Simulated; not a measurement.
# KOCS, PBE: a self-consistent calculation at fixed positions

Program: an electronic-structure code (development build), plane waves with its own PAW datasets. The cell is a known structure type with other elements put in, at an estimated volume. It was generated, and needn't be a real material.

## Input

Lengths are in Å, energies in eV and positions fractional. Keys for the starting density, mixing and convergence are left out.

```yaml
crystal:
  lattice:
    - [1.422129, -4.087238, 0.0]
    - [0.0, 2.291027, -3.671398]
    - [5.162361, 4.087238, 0.0]
  atoms:
    - { symbol: K, position: [0.5, 0.5, 0.5] }
    - { symbol: O, position: [0.92, 0.08, 0.76] }
    - { symbol: C, position: [0.995, 0.005, 0.985] }
    - { symbol: S, position: [0.075, 0.925, 0.225] }
kpoints:
  mp_grid: { grid: [5, 5, 3], shift: [0.0, 0.0, 0.0] }
magnetization:
  spin_polarized: false
scf:
  occupations: { method: fermi_dirac }
  lower_state_search: "off"
hamiltonian:
  pseudopotentials: { kind: paw }
  xc: pbe
basis:
  ecutwfc: 420
```

## Result

- Free energy: -3256.2500 eV per cell, -814.0625 eV per atom (its zero depends on the PAW datasets)
- Energy extrapolated to zero smearing: -3256.1851 eV per cell
- Valence electrons: 25
- k-points at the start of the run: 24
- Spin: not polarised

Electrons near each atom are the smooth valence density's integral over a sphere (radii in Å: K 1.40, O 0.95, C 1.06, S 1.32). The spheres may overlap, only waves up to 11 Å⁻¹ are summed, and the values aren't ionic charges.

| Atom | Electrons |
|---|---|
| K 1 | 7.86 |
| O 2 | 5.70 |
| C 3 | 4.57 |
| S 4 | 6.06 |

Long-wave Fourier components of the smooth valence density, as its integral over the cell times exp(-iG·r), in electrons:

| h k l | d, Å | Re | Im |
|---|---|---|---|
| 0 0 1 | 6.092 | -2.94 | 1.06 |
| 1 -1 -1 | 3.671 | 4.14 | -0.94 |
| 0 1 0 | 3.671 | 4.14 | -0.94 |
| 1 0 0 | 3.671 | 4.14 | 0.94 |
| 1 0 -1 | 3.467 | 12.7 | -1.63 |
| 0 1 1 | 3.467 | 12.7 | 1.63 |
| 1 -1 0 | 3.467 | 12.7 | 1.63 |
| 0 0 2 | 3.046 | 0.23 | 0.03 |
| 0 1 -1 | 2.898 | 4.43 | -1.73 |
| 1 -1 -2 | 2.898 | 4.43 | -1.73 |
| 1 0 1 | 2.898 | 4.43 | 1.73 |
| 1 0 -2 | 2.617 | -7.23 | -1.09 |
| 0 1 2 | 2.617 | -7.23 | 1.09 |
| 1 -1 1 | 2.617 | -7.23 | 1.09 |

This state isn't known to be the ground state.
